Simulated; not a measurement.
# O, a composed functional: a self-consistent calculation at fixed positions

Program: an electronic-structure code (development build), plane waves with its own PAW datasets. The system is an isolated atom, molecule or cluster in a periodic box.

## Input

Lengths are in Å, energies in eV and positions fractional. Keys for the starting density, mixing and convergence are left out.

```yaml
crystal:
  lattice:
    - [10.297705, 0.0, 0.0]
    - [0.0, 8.367203, 0.0]
    - [0.0, 0.0, 8.494485]
  atoms:
    - { symbol: O, position: [0.671067, 0.622411, 0.872487] }
kpoints:
  mp_grid: { grid: [1, 1, 1], shift: [0.0, 0.0, 0.0] }
magnetization:
  spin_polarized: false
scf:
  occupations: { method: cold, width: 0.036 }
  lower_state_search: "off"
hamiltonian:
  pseudopotentials: { kind: paw }
  xc: { exchange: { rpbe: 0.65, slater: 0.35 }, correlation: pbe }
basis:
  ecutwfc: 420
```

## Result

- Free energy: -553.9399 eV per cell, -553.9399 eV per atom (its zero depends on the PAW datasets)
- Energy extrapolated to zero smearing: -553.9311 eV per cell
- Valence electrons: 6
- k-points at the start of the run: 1
- Spin: not polarised

Electrons near each atom are the smooth valence density's integral over a sphere (radii in Å: O 0.95). The spheres may overlap, only waves up to 11 Å⁻¹ are summed, and the values aren't ionic charges.

| Atom | Electrons |
|---|---|
| O 1 | 5.00 |

Long-wave Fourier components of the smooth valence density, as its integral over the cell times exp(-iG·r), in electrons:

| h k l | d, Å | Re | Im |
|---|---|---|---|
| 1 0 0 | 10.298 | -2.76 | 5.10 |
| 0 0 1 | 8.495 | 3.97 | 4.10 |
| 0 1 0 | 8.367 | -4.10 | 3.97 |
| 1 0 1 | 6.553 | -5.32 | 1.49 |
| 1 0 -1 | 6.553 | 1.66 | 5.27 |
| 1 1 0 | 6.494 | -1.49 | -5.31 |
| 1 -1 0 | 6.494 | 5.26 | -1.66 |
| 0 1 1 | 5.961 | -5.43 | -0.17 |
| 0 1 -1 | 5.961 | 0.00 | 5.44 |
| 1 1 1 | 5.159 | 2.65 | -4.55 |
| 1 1 -1 | 5.159 | -4.63 | -2.51 |
| 1 -1 1 | 5.159 | 4.63 | 2.50 |
| 1 -1 -1 | 5.159 | 2.36 | -4.71 |
| 2 0 0 | 5.149 | -2.88 | -4.40 |

This state isn't known to be the ground state.
